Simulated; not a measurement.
# Sm2Te2, PBE +U: a self-consistent calculation at fixed positions

Program: an electronic-structure code (development build), plane waves with its own PAW datasets. The cell matches entry 9008722 of the Crystallography Open Database, at 0.962 times its volume per atom.

## Input

Lengths are in Å, energies in eV and positions fractional. Keys for the starting density, mixing and convergence are left out.

```yaml
crystal:
  lattice:
    - [3.25427986, 3.25427986, 6.50855971]
    - [-3.25427986, 3.25427986, 0.0]
    - [3.25427986, 3.25427986, 0.0]
  atoms:
    - { symbol: Sm, position: [0.0, 0.0, 0.0], spin: 5.0 }
    - { symbol: Sm, position: [0.5, 0.5, 0.0], spin: 5.0 }
    - { symbol: Te, position: [0.0, 0.5, 0.5] }
    - { symbol: Te, position: [0.5, 0.0, 0.5] }
kpoints:
  mp_grid: { grid: [3, 4, 5], shift: [0.0, 0.0, 0.5] }
magnetization:
  spin_polarized: true
scf:
  occupations: { method: fermi_dirac, width: 0.0319 }
hamiltonian:
  pseudopotentials: { kind: paw }
  xc: pbe
  hubbard:
    projectors: all-electron-ortho-atomic
    sites: [{ species: Sm, l: f, u_eff: 5.44 }]
basis:
  ecutwfc: 420
```

## Result

- Free energy: -30454.7757 eV per cell, -7613.6939 eV per atom (its zero depends on the PAW datasets)
- Energy extrapolated to zero smearing: -30454.7757 eV per cell
- Valence electrons: 64
- k-points at the start of the run: 24
- Spin: collinear
- Total spin moment of the cell: about 12.0 μB

Electrons near each atom are the smooth valence density's integral over a sphere (radii in Å: Sm 1.40, Te 1.40). The spheres may overlap, only waves up to 11 Å⁻¹ are summed, and the values aren't ionic charges. The spin moments are the program's own, from other spheres that don't overlap.

| Atom | Electrons | Spin moment, μB |
|---|---|---|
| Sm 1 | 13.80 | 5.91 |
| Sm 2 | 13.80 | 5.91 |
| Te 3 | 14.26 | -0.06 |
| Te 4 | 14.26 | -0.06 |

Long-wave Fourier components of the smooth valence density, as its integral over the cell times exp(-iG·r), in electrons:

| h k l | d, Å | Re | Im |
|---|---|---|---|
| 0 0 1 | 3.758 | -1.31 | 0.00 |
| 2 0 1 | 3.758 | -1.31 | 0.00 |
| 1 1 0 | 3.758 | -1.32 | 0.00 |
| 1 -1 0 | 3.758 | -1.32 | 0.00 |
| 1 1 1 | 3.254 | 39.2 | 0.00 |
| 1 -1 1 | 3.254 | 39.2 | 0.00 |
| 2 0 0 | 3.254 | 39.2 | 0.00 |
| 0 2 0 | 2.301 | 27.3 | 0.00 |
| 2 0 2 | 2.301 | 27.4 | 0.00 |
| 3 1 1 | 2.301 | 27.4 | 0.00 |
| 3 -1 1 | 2.301 | 27.4 | 0.00 |
| 1 1 -1 | 2.301 | 27.4 | 0.00 |
| 1 -1 -1 | 2.301 | 27.4 | 0.00 |
| 0 2 1 | 1.962 | -1.22 | 0.00 |

This state isn't known to be the ground state. An open f shell has many self-consistent states, and a run often ends in a higher one.
